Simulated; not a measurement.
# O8Te2Ti2, r2SCAN: a self-consistent calculation at fixed positions

Program: an electronic-structure code (development build), plane waves with its own PAW datasets. The cell is a known structure type with other elements put in, at an estimated volume. It was generated, and needn't be a real material.

## Input

Lengths are in Å, energies in eV and positions fractional. Keys for the starting density, mixing and convergence are left out.

```yaml
crystal:
  lattice:
    - [2.877419, 4.296171, 0.0]
    - [2.877419, -4.296171, 0.0]
    - [0.0, 0.0, -6.893968]
  atoms:
    - { symbol: O, position: [0.7038, 0.7778, 0.75] }
    - { symbol: O, position: [0.2962, 0.2222, 0.25] }
    - { symbol: O, position: [0.7778, 0.7038, 0.25] }
    - { symbol: O, position: [0.2222, 0.2962, 0.75] }
    - { symbol: Te, position: [0.3501, 0.6499, 0.75] }
    - { symbol: Te, position: [0.6499, 0.3501, 0.25] }
    - { symbol: Ti, position: [0.0, 0.0, 0.0] }
    - { symbol: Ti, position: [0.0, 0.0, 0.5] }
    - { symbol: O, position: [0.243, 0.757, 0.9491] }
    - { symbol: O, position: [0.757, 0.243, 0.4491] }
    - { symbol: O, position: [0.757, 0.243, 0.0509] }
    - { symbol: O, position: [0.243, 0.757, 0.5509] }
kpoints:
  mp_grid: { grid: [4, 4, 3], shift: [0.0, 0.0, 0.5] }
magnetization:
  spin_polarized: false
scf:
  occupations: { method: fermi_dirac, width: 0.0879 }
  lower_state_search: "off"
hamiltonian:
  pseudopotentials: { kind: paw }
  xc: r2scan
basis:
  ecutwfc: 500
```

## Result

- Free energy: -23536.2286 eV per cell, -1961.3524 eV per atom (its zero depends on the PAW datasets)
- Energy extrapolated to zero smearing: -23536.0869 eV per cell
- Valence electrons: 104
- k-points at the start of the run: 14
- Spin: not polarised

Electrons near each atom are the smooth valence density's integral over a sphere (radii in Å: O 0.95, Te 1.40, Ti 1.40). The spheres may overlap, only waves up to 11 Å⁻¹ are summed, and the values aren't ionic charges.

| Atom | Electrons |
|---|---|
| O 1 | 5.94 |
| O 2 | 5.94 |
| O 3 | 5.94 |
| O 4 | 5.94 |
| Te 5 | 17.32 |
| Te 6 | 17.32 |
| Ti 7 | 10.71 |
| Ti 8 | 10.71 |
| O 9 | 5.99 |
| O 10 | 5.99 |
| O 11 | 5.99 |
| O 12 | 5.99 |

Long-wave Fourier components of the smooth valence density, as its integral over the cell times exp(-iG·r), in electrons:

| h k l | d, Å | Re | Im |
|---|---|---|---|
| 0 1 0 | 4.782 | 4.21 | 0.00 |
| 1 0 0 | 4.782 | 4.21 | 0.00 |
| 1 -1 0 | 4.296 | 8.50 | 0.00 |
| 0 1 1 | 3.929 | -24.5 | 0.00 |
| 0 1 -1 | 3.929 | 24.5 | 0.00 |
| 1 0 1 | 3.929 | 24.5 | 0.00 |
| 1 0 -1 | 3.929 | -24.5 | 0.00 |
| 1 -1 1 | 3.646 | -28.3 | 0.00 |
| 1 -1 -1 | 3.646 | 28.3 | 0.00 |
| 0 0 2 | 3.447 | -8.20 | 0.00 |
| 1 1 0 | 2.877 | 31.8 | 0.00 |
| 0 1 2 | 2.796 | 25.5 | 0.00 |
| 0 1 -2 | 2.796 | 25.5 | 0.00 |
| 1 0 2 | 2.796 | 25.5 | 0.00 |

This state isn't known to be the ground state.
